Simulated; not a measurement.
# Ba4Bi4Zn2, r2SCAN with spin-orbit coupling: a self-consistent calculation at fixed positions

Program: an electronic-structure code (development build), plane waves with its own PAW datasets. The cell is strained, with displaced atoms. It was generated, and needn't be a real material.

## Input

Lengths are in Å, energies in eV and positions fractional. Keys for the starting density, mixing and convergence are left out.

```yaml
crystal:
  lattice:
    - [0.035733, 0.024013, 6.863373]
    - [7.159388, -3.382859, 3.45546]
    - [7.194504, 3.52227, -3.383252]
  atoms:
    - { symbol: Ba, position: [0.277094, 0.067551, 0.650063] }
    - { symbol: Ba, position: [0.699634, 0.93992, 0.333413] }
    - { symbol: Ba, position: [0.194016, 0.671983, 0.04673] }
    - { symbol: Ba, position: [0.797598, 0.339314, 0.936617] }
    - { symbol: Bi, position: [0.270679, 0.83859, 0.388918] }
    - { symbol: Bi, position: [0.72456, 0.179451, 0.59046] }
    - { symbol: Bi, position: [0.230985, 0.399225, 0.841432] }
    - { symbol: Bi, position: [0.783077, 0.585728, 0.191819] }
    - { symbol: Zn, position: [0.241484, 0.500631, 0.492171] }
    - { symbol: Zn, position: [0.757228, 0.486513, 0.507193] }
kpoints:
  mp_grid: { grid: [4, 3, 3], shift: [0.5, 0.5, 0.0] }
magnetization:
  noncollinear: true
  spin_orbit: true
scf:
  occupations: { method: methfessel_paxton, width: 0.0436 }
hamiltonian:
  pseudopotentials: { kind: paw_fr }
  xc: r2scan
basis:
  ecutwfc: 500
```

## Result

- Free energy: -79968.8010 eV per cell, -7996.8801 eV per atom (its zero depends on the PAW datasets)
- Energy extrapolated to zero smearing: -79968.8010 eV per cell
- Valence electrons: 124
- k-points at the start of the run: 18
- Spin: spinor wavefunctions, with every site's spin moment under 0.01 μB

Electrons near each atom are the smooth valence density's integral over a sphere (radii in Å: Ba 1.40, Bi 1.40, Zn 1.40). The spheres may overlap, only waves up to 11 Å⁻¹ are summed, and the values aren't ionic charges.

| Atom | Electrons |
|---|---|
| Ba 1 | 7.39 |
| Ba 2 | 7.39 |
| Ba 3 | 7.38 |
| Ba 4 | 7.38 |
| Bi 5 | 13.09 |
| Bi 6 | 13.14 |
| Bi 7 | 13.08 |
| Bi 8 | 13.12 |
| Zn 9 | 11.19 |
| Zn 10 | 11.31 |

Long-wave Fourier components of the smooth valence density, as its integral over the cell times exp(-iG·r), in electrons:

| h k l | d, Å | Re | Im |
|---|---|---|---|
| 0 1 1 | 7.176 | 23.3 | 0.61 |
| 0 0 1 | 6.288 | -25.0 | -2.30 |
| 1 1 0 | 6.216 | 3.79 | -1.44 |
| 0 1 0 | 6.191 | -24.5 | -2.66 |
| 1 0 -1 | 6.167 | -3.62 | -2.60 |
| 1 0 0 | 4.893 | 2.48 | -0.34 |
| 1 1 -1 | 4.859 | 0.68 | 1.27 |
| 1 1 1 | 4.083 | -20.3 | 3.09 |
| 1 0 -2 | 4.036 | -20.5 | -1.73 |
| 1 2 0 | 4.011 | 19.0 | -0.70 |
| 1 -1 -1 | 4.003 | 21.8 | -0.16 |
| 0 1 2 | 3.974 | -19.9 | -5.47 |
| 1 2 1 | 3.943 | 3.36 | 0.24 |
| 1 -1 -2 | 3.906 | -2.82 | 2.23 |

This state isn't known to be the ground state.
